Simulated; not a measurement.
# O4Cl2Cd2Bi2F, r2SCAN: a self-consistent calculation at fixed positions

Program: an electronic-structure code (development build), plane waves with its own PAW datasets. The cell is a crystal's, with a point defect. It was generated, and needn't be a real material.

## Input

Lengths are in Å, energies in eV and positions fractional. Keys for the starting density, mixing and convergence are left out.

```yaml
crystal:
  lattice:
    - [7.967917, 0.147755, -0.018289]
    - [0.080611, 4.228433, -0.050129]
    - [-1.286039, -0.095478, 6.017762]
  atoms:
    - { symbol: O, position: [0.877222, 0.253198, 0.526821] }
    - { symbol: O, position: [0.134015, 0.779597, 0.446205] }
    - { symbol: O, position: [0.391181, 0.267577, 0.514377] }
    - { symbol: O, position: [0.648574, 0.81281, 0.451998] }
    - { symbol: Cl, position: [0.83865, 0.76128, 0.031007] }
    - { symbol: Cl, position: [0.184197, 0.267708, 0.93596] }
    - { symbol: Cd, position: [0.918538, 0.675017, 0.602083] }
    - { symbol: Cd, position: [0.069482, 0.261, 0.350774] }
    - { symbol: Bi, position: [0.622468, 0.282687, 0.328984] }
    - { symbol: Bi, position: [0.374842, 0.706453, 0.697629] }
    - { symbol: F, position: [0.581726, 0.209985, 0.793064] }
kpoints:
  mp_grid: { grid: [3, 4, 3], shift: [0.0, 0.0, 0.0] }
magnetization:
  spin_polarized: false
scf:
  occupations: { method: fermi_dirac }
  lower_state_search: "off"
hamiltonian:
  pseudopotentials: { kind: paw }
  xc: r2scan
basis:
  ecutwfc: 500
```

## Result

- Free energy: -46607.1193 eV per cell, -4237.0108 eV per atom (its zero depends on the PAW datasets)
- Energy extrapolated to zero smearing: -46607.0300 eV per cell
- Valence electrons: 115
- k-points at the start of the run: 19
- Spin: not polarised

Electrons near each atom are the smooth valence density's integral over a sphere (radii in Å: O 0.95, Cl 1.28, Cd 1.40, Bi 1.40, F 0.96). The spheres may overlap, only waves up to 11 Å⁻¹ are summed, and the values aren't ionic charges.

| Atom | Electrons |
|---|---|
| O 1 | 5.83 |
| O 2 | 5.66 |
| O 3 | 5.57 |
| O 4 | 5.65 |
| Cl 5 | 6.15 |
| Cl 6 | 6.18 |
| Cd 7 | 19.11 |
| Cd 8 | 18.76 |
| Bi 9 | 12.69 |
| Bi 10 | 12.55 |
| F 11 | 6.61 |

Long-wave Fourier components of the smooth valence density, as its integral over the cell times exp(-iG·r), in electrons:

| h k l | d, Å | Re | Im |
|---|---|---|---|
| 1 0 0 | 7.785 | 14.3 | 4.83 |
| 0 0 1 | 6.013 | -43.2 | 2.62 |
| 1 0 -1 | 5.333 | -14.5 | 5.67 |
| 1 0 1 | 4.338 | -8.50 | -11.9 |
| 0 1 0 | 4.225 | -9.52 | -8.30 |
| 2 0 0 | 3.893 | 15.2 | -3.04 |
| 1 1 0 | 3.764 | -10.3 | 4.95 |
| 1 -1 0 | 3.665 | -0.41 | -4.61 |
| 2 0 -1 | 3.635 | 16.1 | -2.55 |
| 0 1 -1 | 3.496 | 29.1 | 2.54 |
| 0 1 1 | 3.419 | -17.2 | -4.43 |
| 1 1 -1 | 3.383 | 11.6 | 0.94 |
| 1 -1 -1 | 3.245 | -2.45 | 9.92 |
| 1 1 1 | 3.028 | -8.01 | 1.24 |

This state isn't known to be the ground state.
